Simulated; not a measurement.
# Pb4Te4Pd5Au, a composed functional: a self-consistent calculation at fixed positions

Program: an electronic-structure code (development build), plane waves with its own PAW datasets. The cell is a crystal's, with a point defect. It was generated, and needn't be a real material.

## Input

Lengths are in Å, energies in eV and positions fractional. Keys for the starting density, mixing and convergence are left out.

```yaml
crystal:
  lattice:
    - [8.904451, 0.001724, 0.224648]
    - [0.00119, 5.931293, 0.005519]
    - [0.165039, 0.005871, 6.241406]
  atoms:
    - { symbol: Pb, position: [0.246624, 0.796239, 0.765592] }
    - { symbol: Pb, position: [0.740848, 0.261984, 0.215741] }
    - { symbol: Pb, position: [0.260228, 0.241556, 0.271608] }
    - { symbol: Pb, position: [0.740255, 0.736499, 0.74451] }
    - { symbol: Te, position: [0.956031, 0.21362, 0.652764] }
    - { symbol: Te, position: [0.547031, 0.270118, 0.653357] }
    - { symbol: Te, position: [0.436419, 0.748004, 0.325964] }
    - { symbol: Te, position: [0.058215, 0.768326, 0.316162] }
    - { symbol: Pd, position: [0.268569, 0.275293, 0.794793] }
    - { symbol: Pd, position: [0.743638, 0.76824, 0.202808] }
    - { symbol: Pd, position: [0.005651, 0.992984, 0.985301] }
    - { symbol: Au, position: [0.512498, 0.487942, 0.998756] }
    - { symbol: Pd, position: [0.498087, 0.99311, 0.01031] }
    - { symbol: Pd, position: [0.989531, 0.507322, 0.987075] }
kpoints:
  mp_grid: { grid: [2, 3, 3], shift: [0.5, 0.5, 0.0] }
magnetization:
  spin_polarized: false
scf:
  occupations: { method: fermi_dirac, width: 0.1199 }
  lower_state_search: "off"
hamiltonian:
  pseudopotentials: { kind: paw }
  xc:
    exchange: { pbe: { weight: 1.0, kappa: 1.096, mu: 0.1905 } }
    correlation: lda
basis:
  ecutwfc: 420
```

## Result

- Free energy: -124139.6979 eV per cell, -8867.1213 eV per atom (its zero depends on the PAW datasets)
- Energy extrapolated to zero smearing: -124139.5653 eV per cell
- Valence electrons: 229
- k-points at the start of the run: 9
- Spin: not polarised

Electrons near each atom are the smooth valence density's integral over a sphere (radii in Å: Pb 1.40, Te 1.40, Pd 1.40, Au 1.40). The spheres may overlap, only waves up to 11 Å⁻¹ are summed, and the values aren't ionic charges.

| Atom | Electrons |
|---|---|
| Pb 1 | 12.00 |
| Pb 2 | 12.01 |
| Pb 3 | 11.96 |
| Pb 4 | 11.97 |
| Te 5 | 14.19 |
| Te 6 | 14.28 |
| Te 7 | 14.27 |
| Te 8 | 14.21 |
| Pd 9 | 17.31 |
| Pd 10 | 17.27 |
| Pd 11 | 17.49 |
| Au 12 | 18.10 |
| Pd 13 | 17.43 |
| Pd 14 | 17.29 |

Long-wave Fourier components of the smooth valence density, as its integral over the cell times exp(-iG·r), in electrons:

| h k l | d, Å | Re | Im |
|---|---|---|---|
| 1 0 0 | 8.895 | -5.22 | -0.90 |
| 0 0 1 | 6.235 | 48.2 | 0.04 |
| 0 1 0 | 5.931 | 3.55 | 0.88 |
| 1 0 1 | 5.234 | 13.7 | 7.01 |
| 1 0 -1 | 4.986 | -15.0 | 1.27 |
| 1 1 0 | 4.936 | -7.15 | -0.17 |
| 1 -1 0 | 4.934 | 20.4 | -8.43 |
| 2 0 0 | 4.448 | 27.6 | -0.23 |
| 0 1 1 | 4.301 | 27.7 | 1.42 |
| 0 1 -1 | 4.293 | -31.0 | 6.63 |
| 1 1 1 | 3.928 | -12.3 | 1.52 |
| 1 -1 1 | 3.921 | 9.81 | 1.57 |
| 1 -1 -1 | 3.819 | 6.31 | -10.5 |
| 1 1 -1 | 3.814 | -13.5 | -0.25 |

This state isn't known to be the ground state.
